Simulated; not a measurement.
# Ir2Ge2TiNb, PBE: a self-consistent calculation at fixed positions

Program: an electronic-structure code (development build), plane waves with its own PAW datasets. The cell is a crystal's, with a point defect. It was generated, and needn't be a real material.

## Input

Lengths are in Å, energies in eV and positions fractional. Keys for the starting density, mixing and convergence are left out.

```yaml
crystal:
  lattice:
    - [3.71809, -0.010227, 0.010433]
    - [1.880092, -7.696384, -0.027603]
    - [-0.009944, -0.015202, -3.524254]
  atoms:
    - { symbol: Ir, position: [0.273322, 0.423711, 0.761146] }
    - { symbol: Ir, position: [0.656334, 0.595921, 0.275368] }
    - { symbol: Ge, position: [0.499784, 0.051242, 0.746216] }
    - { symbol: Ge, position: [0.50914, 0.928129, 0.250412] }
    - { symbol: Ti, position: [0.074826, 0.793613, 0.790793] }
    - { symbol: Nb, position: [0.906231, 0.187311, 0.242892] }
kpoints:
  mp_grid: { grid: [5, 3, 5], shift: [0.0, 0.5, 0.5] }
magnetization:
  spin_polarized: false
scf:
  occupations: { method: fermi_dirac }
  lower_state_search: "off"
hamiltonian:
  pseudopotentials: { kind: paw }
  xc: pbe
basis:
  ecutwfc: 420
```

## Result

- Free energy: -39509.3888 eV per cell, -6584.8981 eV per atom (its zero depends on the PAW datasets)
- Energy extrapolated to zero smearing: -39509.2890 eV per cell
- Valence electrons: 87
- k-points at the start of the run: 38
- Spin: not polarised

Electrons near each atom are the smooth valence density's integral over a sphere (radii in Å: Ir 1.40, Ge 1.40, Ti 1.40, Nb 1.40). The spheres may overlap, only waves up to 11 Å⁻¹ are summed, and the values aren't ionic charges.

| Atom | Electrons |
|---|---|
| Ir 1 | 15.62 |
| Ir 2 | 15.73 |
| Ge 3 | 14.20 |
| Ge 4 | 14.26 |
| Ti 5 | 10.87 |
| Nb 6 | 11.21 |

Long-wave Fourier components of the smooth valence density, as its integral over the cell times exp(-iG·r), in electrons:

| h k l | d, Å | Re | Im |
|---|---|---|---|
| 0 1 0 | 7.691 | 4.82 | 3.05 |
| 0 2 0 | 3.845 | 13.5 | -0.97 |
| 1 1 0 | 3.619 | -11.5 | 0.26 |
| 1 0 0 | 3.609 | -15.3 | -0.49 |
| 0 0 1 | 3.524 | 1.17 | 0.10 |
| 0 1 1 | 3.214 | 5.71 | -0.73 |
| 0 1 -1 | 3.193 | -3.43 | 1.42 |
| 1 2 0 | 3.018 | -6.36 | -0.63 |
| 1 -1 0 | 3.002 | -5.33 | 5.56 |
| 0 2 1 | 2.609 | -11.6 | 4.70 |
| 0 2 -1 | 2.587 | 7.68 | 0.38 |
| 0 3 0 | 2.564 | -1.82 | -1.06 |
| 1 0 -1 | 2.531 | -18.4 | -6.37 |
| 1 1 -1 | 2.529 | 30.6 | 5.98 |

This state isn't known to be the ground state.
